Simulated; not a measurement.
# Cu2O4Rb2, a composed functional: a self-consistent calculation at fixed positions

Program: an electronic-structure code (development build), plane waves with its own PAW datasets. The cell matches entry 1527506 of the Crystallography Open Database, at 1.016 times its volume per atom.

## Input

Lengths are in Å, energies in eV and positions fractional. Keys for the starting density, mixing and convergence are left out.

```yaml
crystal:
  lattice:
    - [4.804704, 0.0, 0.0]
    - [2.402352, -6.041061, 0.0]
    - [0.0, 0.0, -5.458063]
  atoms:
    - { symbol: Cu, position: [0.0, 0.0, 0.75] }
    - { symbol: Cu, position: [0.0, 0.0, 0.25] }
    - { symbol: O, position: [0.104, 0.792, 0.0] }
    - { symbol: O, position: [0.896, 0.208, 0.5] }
    - { symbol: O, position: [0.896, 0.208, 0.0] }
    - { symbol: O, position: [0.104, 0.792, 0.5] }
    - { symbol: Rb, position: [0.308, 0.384, 0.75] }
    - { symbol: Rb, position: [0.692, 0.616, 0.25] }
kpoints:
  mp_grid: { grid: [4, 3, 4], shift: [0.5, 0.5, 0.5] }
magnetization:
  spin_polarized: false
scf:
  occupations: { method: fermi_dirac, width: 0.0709 }
  lower_state_search: "off"
hamiltonian:
  pseudopotentials: { kind: paw }
  xc: { exchange: slater, correlation: pbe }
basis:
  ecutwfc: 420
```

## Result

- Free energy: -21491.6196 eV per cell, -2686.4525 eV per atom (its zero depends on the PAW datasets)
- Energy extrapolated to zero smearing: -21491.6185 eV per cell
- Valence electrons: 80
- k-points at the start of the run: 12
- Spin: not polarised

Electrons near each atom are the smooth valence density's integral over a sphere (radii in Å: Cu 1.40, O 0.95, Rb 1.40). The spheres may overlap, only waves up to 11 Å⁻¹ are summed, and the values aren't ionic charges.

| Atom | Electrons |
|---|---|
| Cu 1 | 19.75 |
| Cu 2 | 19.75 |
| O 3 | 5.53 |
| O 4 | 5.53 |
| O 5 | 5.53 |
| O 6 | 5.53 |
| Rb 7 | 7.47 |
| Rb 8 | 7.47 |

Long-wave Fourier components of the smooth valence density, as its integral over the cell times exp(-iG·r), in electrons:

| h k l | d, Å | Re | Im |
|---|---|---|---|
| 0 1 0 | 6.041 | 30.2 | 0.00 |
| 1 0 0 | 4.465 | 45.5 | 0.00 |
| 1 1 0 | 4.465 | 45.5 | 0.00 |
| 0 1 1 | 4.050 | 7.57 | 0.00 |
| 0 1 -1 | 4.050 | -7.57 | 0.00 |
| 1 0 1 | 3.456 | 9.20 | 0.00 |
| 1 0 -1 | 3.456 | -9.20 | 0.00 |
| 1 1 1 | 3.456 | -9.20 | 0.00 |
| 1 1 -1 | 3.456 | 9.20 | 0.00 |
| 1 2 0 | 3.087 | 29.8 | 0.00 |
| 1 -1 0 | 3.087 | 29.8 | 0.00 |
| 0 2 0 | 3.021 | 14.1 | 0.00 |
| 0 0 2 | 2.729 | -18.1 | 0.00 |
| 1 2 1 | 2.687 | 3.31 | 0.00 |

This state isn't known to be the ground state.
